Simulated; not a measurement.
# Ba4Cu2Br2O3, r2SCAN: a self-consistent calculation at fixed positions

Program: an electronic-structure code (development build), plane waves with its own PAW datasets. The cell is a crystal's, with a point defect. It was generated, and needn't be a real material.

## Input

Lengths are in Å, energies in eV and positions fractional. Keys for the starting density, mixing and convergence are left out.

```yaml
crystal:
  lattice:
    - [6.353747, 3.625389, -0.061395]
    - [-2.096504, 3.588304, 0.021604]
    - [-2.202264, 1.192179, 9.961942]
  atoms:
    - { symbol: Ba, position: [0.374025, 0.883753, 0.240855] }
    - { symbol: Ba, position: [0.873529, 0.369982, 0.241691] }
    - { symbol: Ba, position: [0.124312, 0.620651, 0.758197] }
    - { symbol: Ba, position: [0.629341, 0.118772, 0.758638] }
    - { symbol: Cu, position: [0.251813, 0.252596, 0.501447] }
    - { symbol: Cu, position: [0.754337, 0.747813, 0.500652] }
    - { symbol: Br, position: [0.998565, 0.011173, 0.997396] }
    - { symbol: Br, position: [0.498722, 0.49502, 0.000845] }
    - { symbol: O, position: [0.724148, 0.837174, 0.317899] }
    - { symbol: O, position: [0.279869, 0.158279, 0.682528] }
    - { symbol: O, position: [0.78062, 0.652095, 0.681894] }
kpoints:
  mp_grid: { grid: [3, 5, 2], shift: [0.0, 0.5, 0.0] }
magnetization:
  spin_polarized: false
scf:
  occupations: { method: gaussian, width: 0.0167 }
  lower_state_search: "off"
hamiltonian:
  pseudopotentials: { kind: paw }
  xc: r2scan
basis:
  ecutwfc: 500
```

## Result

- Free energy: -44425.4718 eV per cell, -4038.6793 eV per atom (its zero depends on the PAW datasets)
- Energy extrapolated to zero smearing: -44425.4718 eV per cell
- Valence electrons: 110
- k-points at the start of the run: 16
- Spin: not polarised

Electrons near each atom are the smooth valence density's integral over a sphere (radii in Å: Ba 1.40, Cu 1.40, Br 1.40, O 0.95). The spheres may overlap, only waves up to 11 Å⁻¹ are summed, and the values aren't ionic charges.

| Atom | Electrons |
|---|---|
| Ba 1 | 7.34 |
| Ba 2 | 7.38 |
| Ba 3 | 7.41 |
| Ba 4 | 7.41 |
| Cu 5 | 18.70 |
| Cu 6 | 19.13 |
| Br 7 | 6.15 |
| Br 8 | 6.14 |
| O 9 | 5.70 |
| O 10 | 5.70 |
| O 11 | 5.71 |

Long-wave Fourier components of the smooth valence density, as its integral over the cell times exp(-iG·r), in electrons:

| h k l | d, Å | Re | Im |
|---|---|---|---|
| 0 0 1 | 9.940 | -29.6 | 5.75 |
| 1 0 0 | 7.245 | -0.46 | 5.80 |
| 1 0 -1 | 6.282 | -5.06 | -3.36 |
| 1 0 1 | 5.505 | 5.04 | -1.00 |
| 0 0 2 | 4.970 | 7.93 | -4.31 |
| 1 0 -2 | 4.390 | 4.65 | -3.31 |
| 0 1 1 | 4.076 | 3.34 | -4.95 |
| 0 1 0 | 4.059 | 2.38 | 3.48 |
| 1 0 2 | 3.858 | -3.10 | -3.96 |
| 2 0 0 | 3.623 | -38.4 | 3.41 |
| 1 -1 -1 | 3.610 | -38.3 | -0.77 |
| 1 1 0 | 3.571 | -38.0 | -1.40 |
| 2 0 -1 | 3.565 | 31.5 | 2.42 |
| 0 1 2 | 3.537 | -5.61 | -0.71 |

This state isn't known to be the ground state.
